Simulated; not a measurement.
# Cu4O8Cs4, PBE +U: a self-consistent calculation at fixed positions

Program: an electronic-structure code (development build), plane waves with its own PAW datasets. The cell matches entry 1527507 of the Crystallography Open Database, at 1.038 times its volume per atom.

## Input

Lengths are in Å, energies in eV and positions fractional. Keys for the starting density, mixing and convergence are left out.

```yaml
crystal:
  lattice:
    - [5.28567939, 0.0, 0.0]
    - [0.0, 12.34337773, 0.0]
    - [0.0, 0.0, -5.49832166]
  atoms:
    - { symbol: Cu, position: [0.0, 0.0, 0.75] }
    - { symbol: Cu, position: [0.5, 0.5, 0.75] }
    - { symbol: Cu, position: [0.0, 0.0, 0.25] }
    - { symbol: Cu, position: [0.5, 0.5, 0.25] }
    - { symbol: O, position: [0.0, 0.103, 0.0] }
    - { symbol: O, position: [0.5, 0.603, 0.0] }
    - { symbol: O, position: [0.0, 0.897, 0.5] }
    - { symbol: O, position: [0.5, 0.397, 0.5] }
    - { symbol: O, position: [0.0, 0.897, 0.0] }
    - { symbol: O, position: [0.5, 0.397, 0.0] }
    - { symbol: O, position: [0.0, 0.103, 0.5] }
    - { symbol: O, position: [0.5, 0.603, 0.5] }
    - { symbol: Cs, position: [0.0, 0.319, 0.75] }
    - { symbol: Cs, position: [0.5, 0.819, 0.75] }
    - { symbol: Cs, position: [0.0, 0.681, 0.25] }
    - { symbol: Cs, position: [0.5, 0.181, 0.25] }
kpoints:
  mp_grid: { grid: [4, 2, 4], shift: [0.0, 0.5, 0.0] }
magnetization:
  spin_polarized: true
scf:
  occupations: { method: fermi_dirac }
hamiltonian:
  pseudopotentials: { kind: paw }
  xc: pbe
  hubbard:
    projectors: all-electron-ortho-atomic
    sites:
      - { species: Cu, l: d, u_eff: 4.94 }
      - { species: O, l: p, u_eff: 4.09 }
basis:
  ecutwfc: 420
```

## Result

- Free energy: -53701.7718 eV per cell, -3356.3607 eV per atom (its zero depends on the PAW datasets)
- Energy extrapolated to zero smearing: -53701.7716 eV per cell
- Valence electrons: 160
- k-points at the start of the run: 9
- Spin: collinear, with every site's spin moment under 0.01 μB

Electrons near each atom are the smooth valence density's integral over a sphere (radii in Å: Cu 1.40, O 0.95, Cs 1.40). The spheres may overlap, only waves up to 11 Å⁻¹ are summed, and the values aren't ionic charges.

| Atom | Electrons |
|---|---|
| Cu 1 | 19.53 |
| Cu 2 | 19.53 |
| Cu 3 | 19.53 |
| Cu 4 | 19.53 |
| O 5 | 5.61 |
| O 6 | 5.61 |
| O 7 | 5.61 |
| O 8 | 5.61 |
| O 9 | 5.61 |
| O 10 | 5.61 |
| O 11 | 5.61 |
| O 12 | 5.61 |
| Cs 13 | 6.70 |
| Cs 14 | 6.70 |
| Cs 15 | 6.70 |
| Cs 16 | 6.70 |

Long-wave Fourier components of the smooth valence density, as its integral over the cell times exp(-iG·r), in electrons:

| h k l | d, Å | Re | Im |
|---|---|---|---|
| 0 2 0 | 6.172 | 65.1 | 0.00 |
| 1 1 0 | 4.859 | 92.9 | 0.00 |
| 1 -1 0 | 4.859 | 92.9 | 0.00 |
| 0 2 1 | 4.105 | -14.9 | 0.00 |
| 0 2 -1 | 4.105 | 14.9 | 0.00 |
| 1 1 1 | 3.641 | 15.2 | 0.00 |
| 1 1 -1 | 3.641 | -15.2 | 0.00 |
| 1 -1 1 | 3.641 | -15.2 | 0.00 |
| 1 -1 -1 | 3.641 | 15.2 | 0.00 |
| 1 3 0 | 3.247 | 58.9 | 0.00 |
| 1 -3 0 | 3.247 | 58.9 | 0.00 |
| 0 4 0 | 3.086 | 24.2 | 0.00 |
| 1 3 1 | 2.796 | -2.71 | 0.00 |
| 1 3 -1 | 2.796 | 2.71 | 0.00 |

This state isn't known to be the ground state.
